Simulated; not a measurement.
# S2, PBE: a self-consistent calculation at fixed positions

Program: an electronic-structure code (development build), plane waves with its own PAW datasets. The system is an isolated atom, molecule or cluster in a periodic box.

## Input

Lengths are in Å, energies in eV and positions fractional. Keys for the starting density, mixing and convergence are left out.

```yaml
crystal:
  lattice:
    - [10.573494, 0.0, 0.0]
    - [0.0, 7.275775, 0.0]
    - [0.0, 0.0, 7.581]
  atoms:
    - { symbol: S, position: [0.661504, 0.043499, 0.315646] }
    - { symbol: S, position: [0.839423, 0.005033, 0.088331] }
kpoints:
  mp_grid: { grid: [1, 1, 1], shift: [0.0, 0.0, 0.0] }
magnetization:
  spin_polarized: false
scf:
  occupations: { method: fermi_dirac }
  lower_state_search: "off"
hamiltonian:
  pseudopotentials: { kind: paw }
  xc: pbe
basis:
  ecutwfc: 420
```

## Result

- Free energy: -1800.2056 eV per cell, -900.1028 eV per atom (its zero depends on the PAW datasets)
- Energy extrapolated to zero smearing: -1800.0670 eV per cell
- Valence electrons: 12
- k-points at the start of the run: 1
- Spin: not polarised

Electrons near each atom are the smooth valence density's integral over a sphere (radii in Å: S 1.32). The spheres may overlap, only waves up to 11 Å⁻¹ are summed, and the values aren't ionic charges.

| Atom | Electrons |
|---|---|
| S 1 | 4.74 |
| S 2 | 4.74 |

Long-wave Fourier components of the smooth valence density, as its integral over the cell times exp(-iG·r), in electrons:

| h k l | d, Å | Re | Im |
|---|---|---|---|
| 1 0 0 | 10.573 | 0.03 | 9.49 |
| 0 0 1 | 7.581 | 2.35 | -7.56 |
| 0 1 0 | 7.276 | 10.0 | -1.54 |
| 1 0 1 | 6.161 | 9.07 | 2.79 |
| 1 0 -1 | 6.161 | -2.85 | 0.90 |
| 1 1 0 | 5.994 | 1.34 | 8.53 |
| 1 -1 0 | 5.994 | -1.11 | 7.38 |
| 2 0 0 | 5.287 | -4.03 | 0.02 |
| 0 1 1 | 5.249 | 0.90 | -5.97 |
| 0 1 -1 | 5.249 | 3.25 | 6.65 |
| 1 1 1 | 4.702 | 7.84 | 1.15 |
| 1 1 -1 | 4.702 | -3.12 | 1.53 |
| 1 -1 1 | 4.702 | 7.39 | 3.58 |
| 1 -1 -1 | 4.702 | -1.57 | 0.24 |

This state isn't known to be the ground state.
